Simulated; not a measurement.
# CuO4Te4H6, r2SCAN: a self-consistent calculation at fixed positions

Program: an electronic-structure code (development build), plane waves with its own PAW datasets. The cell is a known structure type with other elements put in, at an estimated volume. It was generated, and needn't be a real material.

## Input

Lengths are in Å, energies in eV and positions fractional. Keys for the starting density, mixing and convergence are left out.

```yaml
crystal:
  lattice:
    - [5.39418006, 0.0, 0.0]
    - [1.23727888, 6.72819604, 0.0]
    - [1.76172861, 1.16410737, 7.11037917]
  atoms:
    - { symbol: Cu, position: [0.0, 0.0, 0.0] }
    - { symbol: O, position: [0.3574, 0.2444, 0.112] }
    - { symbol: O, position: [0.6426, 0.7556, 0.888] }
    - { symbol: O, position: [0.3793, 0.7388, 0.6422] }
    - { symbol: O, position: [0.6207, 0.2612, 0.3578] }
    - { symbol: Te, position: [0.392, 0.8104, 0.8191] }
    - { symbol: Te, position: [0.608, 0.1896, 0.1809] }
    - { symbol: Te, position: [0.9878, 0.261, 0.7281] }
    - { symbol: Te, position: [0.0122, 0.739, 0.2719] }
    - { symbol: H, position: [0.125, 0.791, 0.375] }
    - { symbol: H, position: [0.875, 0.209, 0.625] }
    - { symbol: H, position: [0.123093, 0.574807, 0.225294] }
    - { symbol: H, position: [0.876907, 0.425193, 0.774706] }
    - { symbol: H, position: [0.211943, 0.289159, 0.647707] }
    - { symbol: H, position: [0.788057, 0.710841, 0.352293] }
kpoints:
  mp_grid: { grid: [4, 3, 3], shift: [0.0, 0.5, 0.0] }
magnetization:
  spin_polarized: false
scf:
  occupations: { method: fermi_dirac }
  lower_state_search: "off"
hamiltonian:
  pseudopotentials: { kind: paw }
  xc: r2scan
basis:
  ecutwfc: 500
```

## Result

- Free energy: -36931.5828 eV per cell, -2462.1055 eV per atom (its zero depends on the PAW datasets)
- Energy extrapolated to zero smearing: -36931.4850 eV per cell
- Valence electrons: 113
- k-points at the start of the run: 19
- Spin: not polarised

Electrons near each atom are the smooth valence density's integral over a sphere (radii in Å: Cu 1.40, O 0.95, Te 1.40, H 0.66). The spheres may overlap, only waves up to 11 Å⁻¹ are summed, and the values aren't ionic charges.

| Atom | Electrons |
|---|---|
| Cu 1 | 18.85 |
| O 2 | 6.18 |
| O 3 | 6.18 |
| O 4 | 6.22 |
| O 5 | 6.22 |
| Te 6 | 17.30 |
| Te 7 | 17.30 |
| Te 8 | 15.59 |
| Te 9 | 15.59 |
| H 10 | 1.12 |
| H 11 | 1.12 |
| H 12 | 1.07 |
| H 13 | 1.07 |
| H 14 | 1.07 |
| H 15 | 1.07 |

Long-wave Fourier components of the smooth valence density, as its integral over the cell times exp(-iG·r), in electrons:

| h k l | d, Å | Re | Im |
|---|---|---|---|
| 0 0 1 | 7.110 | 25.8 | 0.00 |
| 0 1 0 | 6.640 | 24.4 | 0.00 |
| 0 1 1 | 5.299 | 13.1 | 0.00 |
| 1 0 0 | 5.188 | 10.5 | 0.00 |
| 1 0 1 | 4.684 | 16.6 | 0.00 |
| 0 1 -1 | 4.503 | 30.4 | 0.00 |
| 1 1 0 | 4.399 | 22.4 | 0.00 |
| 1 1 1 | 4.333 | 63.7 | 0.00 |
| 1 -1 0 | 3.834 | -6.29 | 0.00 |
| 1 0 -1 | 3.827 | -5.76 | 0.00 |
| 0 0 2 | 3.555 | -20.4 | 0.00 |
| 1 -1 1 | 3.465 | -22.9 | 0.00 |
| 0 1 2 | 3.369 | -9.56 | 0.00 |
| 1 1 -1 | 3.340 | -41.1 | 0.00 |

This state isn't known to be the ground state.
